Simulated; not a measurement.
# C2OH6, a composed functional: a self-consistent calculation at fixed positions

Program: an electronic-structure code (development build), plane waves with its own PAW datasets. The system is an isolated atom, molecule or cluster in a periodic box.

## Input

Lengths are in Å, energies in eV and positions fractional. Keys for the starting density, mixing and convergence are left out.

```yaml
crystal:
  lattice:
    - [13.629537, 0.0, 0.0]
    - [0.0, 13.655086, 0.0]
    - [0.0, 0.0, 13.473137]
  atoms:
    - { symbol: C, position: [0.464246997, 0.531560771, 0.537265856] }
    - { symbol: C, position: [0.551011418, 0.490322018, 0.480596283] }
    - { symbol: O, position: [0.533167812, 0.388976587, 0.445601998] }
    - { symbol: H, position: [0.455008449, 0.611023413, 0.536324143] }
    - { symbol: H, position: [0.389705763, 0.490093749, 0.504410649] }
    - { symbol: H, position: [0.462989555, 0.498675981, 0.605770441] }
    - { symbol: H, position: [0.548628819, 0.53042038, 0.423198313] }
    - { symbol: H, position: [0.610294237, 0.491949458, 0.523719326] }
    - { symbol: H, position: [0.493754093, 0.390936191, 0.394229559] }
kpoints:
  mp_grid: { grid: [1, 1, 1], shift: [0.0, 0.0, 0.0] }
magnetization:
  spin_polarized: false
scf:
  occupations: { method: fermi_dirac, width: 0.0129 }
  lower_state_search: "off"
hamiltonian:
  pseudopotentials: { kind: paw }
  xc: { exchange: { rpw86: 0.85, rpbe: 0.15 }, correlation: pbe }
basis:
  ecutwfc: 420
```

## Result

- Free energy: -1176.4977 eV per cell, -130.7220 eV per atom (its zero depends on the PAW datasets)
- Energy extrapolated to zero smearing: -1176.4977 eV per cell
- Valence electrons: 20
- k-points at the start of the run: 1
- Spin: not polarised

Electrons near each atom are the smooth valence density's integral over a sphere (radii in Å: C 1.06, O 0.95, H 0.66). The spheres may overlap, only waves up to 11 Å⁻¹ are summed, and the values aren't ionic charges.

| Atom | Electrons |
|---|---|
| C 1 | 4.58 |
| C 2 | 4.93 |
| O 3 | 5.99 |
| H 4 | 0.87 |
| H 5 | 0.72 |
| H 6 | 0.97 |
| H 7 | 1.10 |
| H 8 | 1.02 |
| H 9 | 1.33 |

Long-wave Fourier components of the smooth valence density, as its integral over the cell times exp(-iG·r), in electrons:

| h k l | d, Å | Re | Im |
|---|---|---|---|
| 0 1 0 | 13.655 | -17.6 | -3.30 |
| 1 0 0 | 13.630 | -18.6 | 1.39 |
| 0 0 1 | 13.473 | -18.5 | -1.58 |
| 1 1 0 | 9.647 | 17.4 | 2.05 |
| 1 -1 0 | 9.647 | 15.1 | -4.30 |
| 0 1 1 | 9.591 | 14.5 | 4.01 |
| 0 1 -1 | 9.591 | 18.2 | 1.95 |
| 1 0 1 | 9.582 | 18.2 | 0.22 |
| 1 0 -1 | 9.582 | 16.2 | -2.85 |
| 1 1 1 | 7.843 | -15.3 | -2.98 |
| 1 1 -1 | 7.843 | -17.1 | -0.60 |
| 1 -1 1 | 7.843 | -16.7 | 3.12 |
| 1 -1 -1 | 7.843 | -11.3 | 4.76 |
| 0 2 0 | 6.827 | 11.7 | 4.52 |

This state isn't known to be the ground state.
